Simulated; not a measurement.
# BaAg2S2, PBE: a self-consistent calculation at fixed positions

Program: an electronic-structure code (development build), plane waves with its own PAW datasets. The cell is strained, with displaced atoms. It was generated, and needn't be a real material.

## Input

Lengths are in Å, energies in eV and positions fractional. Keys for the starting density, mixing and convergence are left out.

```yaml
crystal:
  lattice:
    - [4.336335, 0.023646, -0.036558]
    - [-2.14769, 3.78139, 0.006321]
    - [-0.059964, -0.022649, 7.195781]
  atoms:
    - { symbol: Ba, position: [0.101981, 0.013879, 0.992051] }
    - { symbol: Ag, position: [0.39594, 0.756359, 0.603917] }
    - { symbol: Ag, position: [0.601837, 0.321367, 0.357624] }
    - { symbol: S, position: [0.309444, 0.666371, 0.271727] }
    - { symbol: S, position: [0.712808, 0.388614, 0.760757] }
kpoints:
  mp_grid: { grid: [5, 5, 3], shift: [0.0, 0.0, 0.5] }
magnetization:
  spin_polarized: false
scf:
  occupations: { method: fermi_dirac }
  lower_state_search: "off"
hamiltonian:
  pseudopotentials: { kind: paw }
  xc: pbe
basis:
  ecutwfc: 420
```

## Result

- Free energy: -22938.6846 eV per cell, -4587.7369 eV per atom (its zero depends on the PAW datasets)
- Energy extrapolated to zero smearing: -22938.6845 eV per cell
- Valence electrons: 60
- k-points at the start of the run: 38
- Spin: not polarised

Electrons near each atom are the smooth valence density's integral over a sphere (radii in Å: Ba 1.40, Ag 1.40, S 1.32). The spheres may overlap, only waves up to 11 Å⁻¹ are summed, and the values aren't ionic charges.

| Atom | Electrons |
|---|---|
| Ba 1 | 7.45 |
| Ag 2 | 18.05 |
| Ag 3 | 18.07 |
| S 4 | 5.44 |
| S 5 | 5.33 |

Long-wave Fourier components of the smooth valence density, as the integral over the cell of the density times exp(-iG·r), in electrons:

| h k l | d, Å | Re | Im |
|---|---|---|---|
| 0 0 1 | 7.195 | -17.3 | -2.56 |
| 0 1 0 | 3.793 | -5.47 | 1.76 |
| 1 0 0 | 3.782 | -21.4 | -2.92 |
| 1 -1 0 | 3.747 | -11.7 | -6.09 |
| 0 0 2 | 3.598 | -1.60 | 2.00 |
| 1 0 -1 | 3.372 | 13.4 | -2.92 |
| 0 1 -1 | 3.364 | 20.5 | -8.29 |
| 0 1 1 | 3.347 | -5.70 | 0.26 |
| 1 -1 -1 | 3.339 | 23.5 | -0.12 |
| 1 0 1 | 3.324 | 24.2 | 2.18 |
| 1 -1 1 | 3.308 | 0.67 | -5.18 |
| 1 0 -2 | 2.630 | 15.9 | -4.72 |
| 0 1 -2 | 2.618 | -14.5 | 10.0 |
| 1 -1 -2 | 2.610 | -16.4 | -1.04 |

This state isn't known to be the ground state.
